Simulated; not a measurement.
# AgCd, PBE: a self-consistent calculation at fixed positions

Program: an electronic-structure code (development build), plane waves with its own PAW datasets. The cell is strained, with displaced atoms. It was generated, and needn't be a real material.

## Input

Lengths are in Å, energies in eV and positions fractional. Keys for the starting density, mixing and convergence are left out.

```yaml
crystal:
  lattice:
    - [3.262, -0.009419, -0.031233]
    - [-0.009419, 3.250201, 0.017036]
    - [-0.031233, 0.017036, 3.262146]
  atoms:
    - { symbol: Ag, position: [0.038499, 0.006405, 0.021296] }
    - { symbol: Cd, position: [0.447608, 0.615774, 0.49626] }
kpoints:
  mp_grid: { grid: [6, 6, 6], shift: [0.0, 0.0, 0.0] }
magnetization:
  spin_polarized: false
scf:
  occupations: { method: fermi_dirac }
  lower_state_search: "off"
hamiltonian:
  pseudopotentials: { kind: paw }
  xc: pbe
basis:
  ecutwfc: 420
```

## Result

- Free energy: -15844.2129 eV per cell, -7922.1065 eV per atom (its zero depends on the PAW datasets)
- Energy extrapolated to zero smearing: -15844.1996 eV per cell
- Valence electrons: 39
- k-points at the start of the run: 112
- Spin: not polarised

Electrons near each atom are the smooth valence density's integral over a sphere (radii in Å: Ag 1.40, Cd 1.40). The spheres may overlap, only waves up to 11 Å⁻¹ are summed, and the values aren't ionic charges.

| Atom | Electrons |
|---|---|
| Ag 1 | 18.31 |
| Cd 2 | 19.02 |

Long-wave Fourier components of the smooth valence density, as its integral over the cell times exp(-iG·r), in electrons:

| h k l | d, Å | Re | Im |
|---|---|---|---|
| 0 0 1 | 3.262 | -0.93 | -2.13 |
| 1 0 0 | 3.261 | -0.45 | -7.82 |
| 0 1 0 | 3.250 | 2.76 | 8.91 |
| 1 0 -1 | 2.329 | 20.4 | 2.20 |
| 0 1 1 | 2.314 | 18.1 | -8.73 |
| 1 -1 0 | 2.309 | 15.0 | 7.40 |
| 1 1 0 | 2.296 | 19.4 | -6.92 |
| 0 1 -1 | 2.290 | 17.6 | -6.38 |
| 1 0 1 | 2.284 | 19.2 | 0.08 |
| 1 -1 -1 | 1.903 | 3.33 | -7.98 |
| 1 1 -1 | 1.883 | -0.22 | 2.37 |
| 1 1 1 | 1.872 | -0.94 | 0.03 |
| 1 -1 1 | 1.866 | 3.15 | -9.94 |
| 0 0 2 | 1.631 | 12.6 | -1.27 |

This state isn't known to be the ground state.
